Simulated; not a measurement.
# Sc4Hg4, a composed functional: a self-consistent calculation at fixed positions

Program: an electronic-structure code (development build), plane waves with its own PAW datasets. The cell is disordered. It was generated, and needn't be a real material.

## Input

Lengths are in Å, energies in eV and positions fractional. Keys for the starting density, mixing and convergence are left out.

```yaml
crystal:
  lattice:
    - [6.160102, -0.767425, 0.006773]
    - [0.107091, 4.866999, -0.650721]
    - [-0.379173, 1.490312, 5.741162]
  atoms:
    - { symbol: Sc, position: [0.717125, 0.956905, 0.362671] }
    - { symbol: Sc, position: [0.167483, 0.088362, 0.207129] }
    - { symbol: Sc, position: [0.790356, 0.971982, 0.862325] }
    - { symbol: Sc, position: [0.400659, 0.629995, 0.064979] }
    - { symbol: Hg, position: [0.821157, 0.446402, 0.088319] }
    - { symbol: Hg, position: [0.032037, 0.518193, 0.477297] }
    - { symbol: Hg, position: [0.622769, 0.441666, 0.61679] }
    - { symbol: Hg, position: [0.353449, 0.854923, 0.617595] }
kpoints:
  mp_grid: { grid: [3, 4, 3], shift: [0.0, 0.0, 0.0] }
magnetization:
  spin_polarized: false
scf:
  occupations: { method: tetrahedron }
  lower_state_search: "off"
hamiltonian:
  pseudopotentials: { kind: paw }
  xc: { exchange: rpbe, correlation: none }
basis:
  ecutwfc: 420
```

## Result

- Free energy: -63236.3079 eV per cell, -7904.5385 eV per atom (its zero depends on the PAW datasets)
- Valence electrons: 124
- k-points at the start of the run: 19
- Spin: not polarised

Electrons near each atom are the smooth valence density's integral over a sphere (radii in Å: Sc 1.40, Hg 1.40). The spheres may overlap, only waves up to 11 Å⁻¹ are summed, and the values aren't ionic charges.

| Atom | Electrons |
|---|---|
| Sc 1 | 9.69 |
| Sc 2 | 9.61 |
| Sc 3 | 9.65 |
| Sc 4 | 9.59 |
| Hg 5 | 18.91 |
| Hg 6 | 18.82 |
| Hg 7 | 18.79 |
| Hg 8 | 18.85 |

Long-wave Fourier components of the smooth valence density, as its integral over the cell times exp(-iG·r), in electrons:

| h k l | d, Å | Re | Im |
|---|---|---|---|
| 1 0 0 | 6.155 | -0.97 | 15.3 |
| 0 0 1 | 5.881 | -17.4 | -0.79 |
| 0 1 0 | 4.856 | -18.9 | 9.10 |
| 1 0 -1 | 4.438 | 3.80 | 28.6 |
| 1 0 1 | 4.088 | 2.94 | -7.80 |
| 1 -1 0 | 3.993 | -23.1 | -4.43 |
| 0 1 1 | 3.966 | -4.51 | -4.80 |
| 1 1 0 | 3.654 | 5.66 | -24.3 |
| 0 1 -1 | 3.556 | 10.6 | -8.72 |
| 1 -1 -1 | 3.550 | 12.0 | 7.99 |
| 1 1 1 | 3.153 | 6.08 | 8.76 |
| 1 -1 1 | 3.102 | 17.5 | 2.13 |
| 2 0 0 | 3.078 | -11.9 | 5.48 |
| 1 1 -1 | 3.057 | 9.20 | -17.0 |

This state isn't known to be the ground state.
